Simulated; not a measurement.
# BaTiO3, a composed functional: a self-consistent calculation at fixed positions

Program: an electronic-structure code (development build), plane waves with its own PAW datasets. The cell is a slab in vacuum. It was generated, and needn't be a real material.

## Input

Lengths are in Å, energies in eV and positions fractional. Keys for the starting density, mixing and convergence are left out.

```yaml
crystal:
  lattice:
    - [4.052098, 0.0, 0.0]
    - [0.071759, 4.057188, 0.0]
    - [0.0, 0.0, 15.687452]
  atoms:
    - { symbol: Ba, position: [0.998442, 0.993739, 0.066426] }
    - { symbol: Ti, position: [0.477658, 0.556094, 0.184242] }
    - { symbol: O, position: [0.550193, 0.532609, 0.068268] }
    - { symbol: O, position: [0.546164, 0.026081, 0.201091] }
    - { symbol: O, position: [0.95275, 0.460888, 0.20416] }
kpoints:
  mp_grid: { grid: [5, 5, 1], shift: [0.5, 0.0, 0.0] }
magnetization:
  spin_polarized: true
scf:
  occupations: { method: fermi_dirac, width: 0.0902 }
hamiltonian:
  pseudopotentials: { kind: paw }
  xc: { exchange: r2scan, correlation: pbesol }
basis:
  ecutwfc: 500
```

## Result

- Free energy: -10198.1150 eV per cell, -2039.6230 eV per atom (its zero depends on the PAW datasets)
- Energy extrapolated to zero smearing: -10198.1150 eV per cell
- Valence electrons: 40
- k-points at the start of the run: 13
- Spin: collinear, with every site's spin moment under 0.01 μB

Electrons near each atom are the smooth valence density's integral over a sphere (radii in Å: Ba 1.40, Ti 1.40, O 0.95). The spheres may overlap, only waves up to 11 Å⁻¹ are summed, and the values aren't ionic charges.

| Atom | Electrons |
|---|---|
| Ba 1 | 7.37 |
| Ti 2 | 11.41 |
| O 3 | 5.72 |
| O 4 | 5.65 |
| O 5 | 5.63 |

Long-wave Fourier components of the smooth valence density, as its integral over the cell times exp(-iG·r), in electrons:

| h k l | d, Å | Re | Im |
|---|---|---|---|
| 0 0 1 | 15.688 | 22.2 | -28.6 |
| 0 0 2 | 7.844 | -7.76 | -25.2 |
| 0 0 3 | 5.229 | -14.2 | -1.67 |
| 0 1 0 | 4.057 | -7.85 | 2.13 |
| 1 0 0 | 4.051 | -8.24 | 3.60 |
| 0 1 1 | 3.928 | -2.01 | 8.89 |
| 0 1 -1 | 3.928 | -4.35 | -5.40 |
| 1 0 1 | 3.923 | -0.91 | 9.45 |
| 1 0 -1 | 3.923 | -5.98 | -5.56 |
| 0 0 4 | 3.922 | 1.92 | 7.75 |
| 0 1 2 | 3.604 | 6.65 | 6.36 |
| 0 1 -2 | 3.604 | 2.95 | -5.11 |
| 1 0 2 | 3.600 | 7.04 | 5.70 |
| 1 0 -2 | 3.600 | 3.00 | -6.92 |

This state isn't known to be the ground state.
